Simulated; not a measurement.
# Ag2O2Ni, a composed functional: a self-consistent calculation at fixed positions

Program: an electronic-structure code (development build), plane waves with its own PAW datasets. The cell is strained, with displaced atoms. It was generated, and needn't be a real material.

## Input

Lengths are in Å, energies in eV and positions fractional. Keys for the starting density, mixing and convergence are left out.

```yaml
crystal:
  lattice:
    - [2.958831, -0.006253, -0.019978]
    - [-1.484831, 2.573827, -0.012674]
    - [-1.536261, 0.787929, 8.10524]
  atoms:
    - { symbol: Ag, position: [0.178199, 0.692463, 0.625899] }
    - { symbol: Ag, position: [0.742779, 0.162575, 0.34792] }
    - { symbol: O, position: [0.395204, 0.603657, 0.117002] }
    - { symbol: O, position: [0.565091, 0.418169, 0.90217] }
    - { symbol: Ni, position: [0.977131, 0.931334, 0.981325] }
kpoints:
  mp_grid: { grid: [7, 7, 3], shift: [0.5, 0.5, 0.0] }
magnetization:
  spin_polarized: false
scf:
  occupations: { method: gaussian, width: 0.0393 }
  lower_state_search: "off"
hamiltonian:
  pseudopotentials: { kind: paw }
  xc: { exchange: { b88: 0.71, rpbe: 0.29 }, correlation: pbesol }
basis:
  ecutwfc: 420
```

## Result

- Free energy: -22216.7375 eV per cell, -4443.3475 eV per atom (its zero depends on the PAW datasets)
- Energy extrapolated to zero smearing: -22216.7353 eV per cell
- Valence electrons: 68
- k-points at the start of the run: 74
- Spin: not polarised

Electrons near each atom are the smooth valence density's integral over a sphere (radii in Å: Ag 1.40, O 0.95, Ni 1.38). The spheres may overlap, only waves up to 11 Å⁻¹ are summed, and the values aren't ionic charges.

| Atom | Electrons |
|---|---|
| Ag 1 | 18.02 |
| Ag 2 | 18.01 |
| O 3 | 5.57 |
| O 4 | 5.91 |
| Ni 5 | 19.45 |

Long-wave Fourier components of the smooth valence density, as the integral over the cell of the density times exp(-iG·r), in electrons:

| h k l | d, Å | Re | Im |
|---|---|---|---|
| 0 0 1 | 8.101 | 3.17 | -0.43 |
| 0 0 2 | 4.051 | 11.8 | 2.37 |
| 0 0 3 | 2.700 | 27.9 | 9.96 |
| 0 1 0 | 2.561 | 6.61 | 6.55 |
| 1 -1 -1 | 2.556 | 18.0 | -7.79 |
| 1 0 0 | 2.540 | 9.88 | 2.06 |
| 1 0 -1 | 2.515 | -9.30 | -3.31 |
| 1 -1 0 | 2.512 | -5.32 | 1.46 |
| 0 1 1 | 2.506 | -7.23 | -2.50 |
| 0 1 -1 | 2.382 | 17.5 | 9.06 |
| 1 -1 -2 | 2.369 | 13.4 | -11.0 |
| 1 0 1 | 2.341 | 16.1 | 6.65 |
| 1 0 -2 | 2.284 | 32.0 | 1.05 |
| 1 -1 1 | 2.269 | 33.9 | -3.16 |

This state isn't known to be the ground state. Spin polarisation was switched off, and a magnetic state may lie much lower.
